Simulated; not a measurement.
# SnCs2Be6, PBE: a self-consistent calculation at fixed positions

Program: an electronic-structure code (development build), plane waves with its own PAW datasets. The cell is a known structure type with other elements put in, at an estimated volume. It was generated, and needn't be a real material.

## Input

Lengths are in Å, energies in eV and positions fractional. Keys for the starting density, mixing and convergence are left out.

```yaml
crystal:
  lattice:
    - [0.0, 4.33335, 4.33335]
    - [4.33335, 0.0, 4.33335]
    - [4.33335, 4.33335, 0.0]
  atoms:
    - { symbol: Sn, position: [0.0, 0.0, 0.0] }
    - { symbol: Cs, position: [0.25, 0.25, 0.25] }
    - { symbol: Cs, position: [0.75, 0.75, 0.75] }
    - { symbol: Be, position: [0.765, 0.235, 0.235] }
    - { symbol: Be, position: [0.235, 0.765, 0.235] }
    - { symbol: Be, position: [0.235, 0.765, 0.765] }
    - { symbol: Be, position: [0.765, 0.235, 0.765] }
    - { symbol: Be, position: [0.235, 0.235, 0.765] }
    - { symbol: Be, position: [0.765, 0.765, 0.235] }
kpoints:
  mp_grid: { grid: [4, 4, 4], shift: [0.0, 0.0, 0.0] }
magnetization:
  spin_polarized: false
scf:
  occupations: { method: fermi_dirac }
  lower_state_search: "off"
hamiltonian:
  pseudopotentials: { kind: paw }
  xc: pbe
basis:
  ecutwfc: 420
```

## Result

- Free energy: -17902.3937 eV per cell, -1989.1549 eV per atom (its zero depends on the PAW datasets)
- Energy extrapolated to zero smearing: -17902.2770 eV per cell
- Valence electrons: 44
- k-points at the start of the run: 8
- Spin: not polarised

Electrons near each atom are the smooth valence density's integral over a sphere (radii in Å: Sn 1.40, Cs 1.40, Be 1.31). The spheres may overlap, only waves up to 11 Å⁻¹ are summed, and the values aren't ionic charges.

| Atom | Electrons |
|---|---|
| Sn 1 | 13.51 |
| Cs 2 | 6.80 |
| Cs 3 | 6.80 |
| Be 4 | 1.84 |
| Be 5 | 1.84 |
| Be 6 | 1.84 |
| Be 7 | 1.84 |
| Be 8 | 1.84 |
| Be 9 | 1.84 |

Long-wave Fourier components of the smooth valence density, as its integral over the cell times exp(-iG·r), in electrons:

| h k l | d, Å | Re | Im |
|---|---|---|---|
| 0 0 1 | 5.004 | 11.8 | 0.00 |
| 0 1 0 | 5.004 | 11.8 | 0.00 |
| 1 0 0 | 5.004 | 11.8 | 0.00 |
| 1 1 1 | 5.004 | 11.8 | 0.00 |
| 0 1 1 | 4.333 | 2.54 | 0.00 |
| 1 0 1 | 4.333 | 2.54 | 0.00 |
| 1 1 0 | 4.333 | 2.54 | 0.00 |
| 0 1 -1 | 3.064 | 13.6 | 0.00 |
| 1 0 -1 | 3.064 | 13.6 | 0.00 |
| 1 1 2 | 3.064 | 13.6 | 0.00 |
| 1 2 1 | 3.064 | 13.6 | 0.00 |
| 1 -1 0 | 3.064 | 13.6 | 0.00 |
| 2 1 1 | 3.064 | 13.6 | 0.00 |
| 0 1 2 | 2.613 | 7.08 | 0.00 |

This state isn't known to be the ground state.
